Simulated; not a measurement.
# Ti2Pt2, a composed functional: a self-consistent calculation at fixed positions

Program: an electronic-structure code (development build), plane waves with its own PAW datasets. The cell is a known structure type with other elements put in, then strained and with its atoms displaced. It was generated, and needn't be a real material.

## Input

Lengths are in Å, energies in eV and positions fractional. Keys for the starting density, mixing and convergence are left out.

```yaml
crystal:
  lattice:
    - [2.692555, 0.069402, -0.045795]
    - [0.069402, 2.513901, 0.014871]
    - [-0.141203, 0.045853, 7.927334]
  atoms:
    - { symbol: Ti, position: [0.024006, 0.511429, 0.608599] }
    - { symbol: Ti, position: [0.475442, 0.002975, 0.393611] }
    - { symbol: Pt, position: [0.995935, 0.466765, 0.136517] }
    - { symbol: Pt, position: [0.479627, 0.988003, 0.869852] }
kpoints:
  mp_grid: { grid: [4, 5, 1], shift: [0, 0, 0] }
magnetization:
  spin_polarized: false
scf:
  occupations: { method: cold, width: 0.0322 }
hamiltonian:
  pseudopotentials: { kind: paw }
  xc:
    exchange: pbe
    correlation: pbe
    exx: { coeff: 0.112, omega: 0.266 }
basis:
  ecutwfc: 420
```

## Result

The hybrid ran on the mesh above. Its free energy and density were then corrected to a 7×7×3 mesh, by adding the change that a PBE run showed between the two meshes.

- Free energy: -30046.6301 eV per cell, -7511.6575 eV per atom (its zero depends on the PAW datasets)
- Valence electrons: 60
- k-points at the start of the run: 11
- Spin: not polarised

Electrons near each atom are the smooth valence density's integral over a sphere (radii in Å: Ti 1.40, Pt 1.40). The spheres may overlap, only waves up to 11 Å⁻¹ are summed, and the values aren't ionic charges.

| Atom | Electrons |
|---|---|
| Ti 1 | 11.68 |
| Ti 2 | 11.70 |
| Pt 3 | 17.41 |
| Pt 4 | 17.39 |

Long-wave Fourier components of the smooth valence density, as its integral over the cell times exp(-iG·r), in electrons:

| h k l | d, Å | Re | Im |
|---|---|---|---|
| 0 0 1 | 7.923 | 5.00 | -0.33 |
| 0 0 2 | 3.962 | 1.10 | 0.06 |
| 1 0 0 | 2.688 | 0.08 | -3.05 |
| 0 0 3 | 2.641 | -9.82 | 0.81 |
| 1 0 -1 | 2.574 | -1.21 | 6.66 |
| 1 0 1 | 2.519 | 0.85 | -4.76 |
| 0 1 0 | 2.511 | 0.19 | -0.86 |
| 0 1 1 | 2.403 | -1.85 | 4.03 |
| 0 1 -1 | 2.385 | 2.41 | -5.85 |
| 1 0 -2 | 2.262 | -1.97 | 25.8 |
| 1 0 2 | 2.189 | 0.40 | -25.3 |
| 0 1 2 | 2.134 | -0.83 | 24.2 |
| 0 1 -2 | 2.108 | 2.16 | -23.4 |
| 0 0 4 | 1.981 | -20.6 | 1.21 |

This state isn't known to be the ground state.
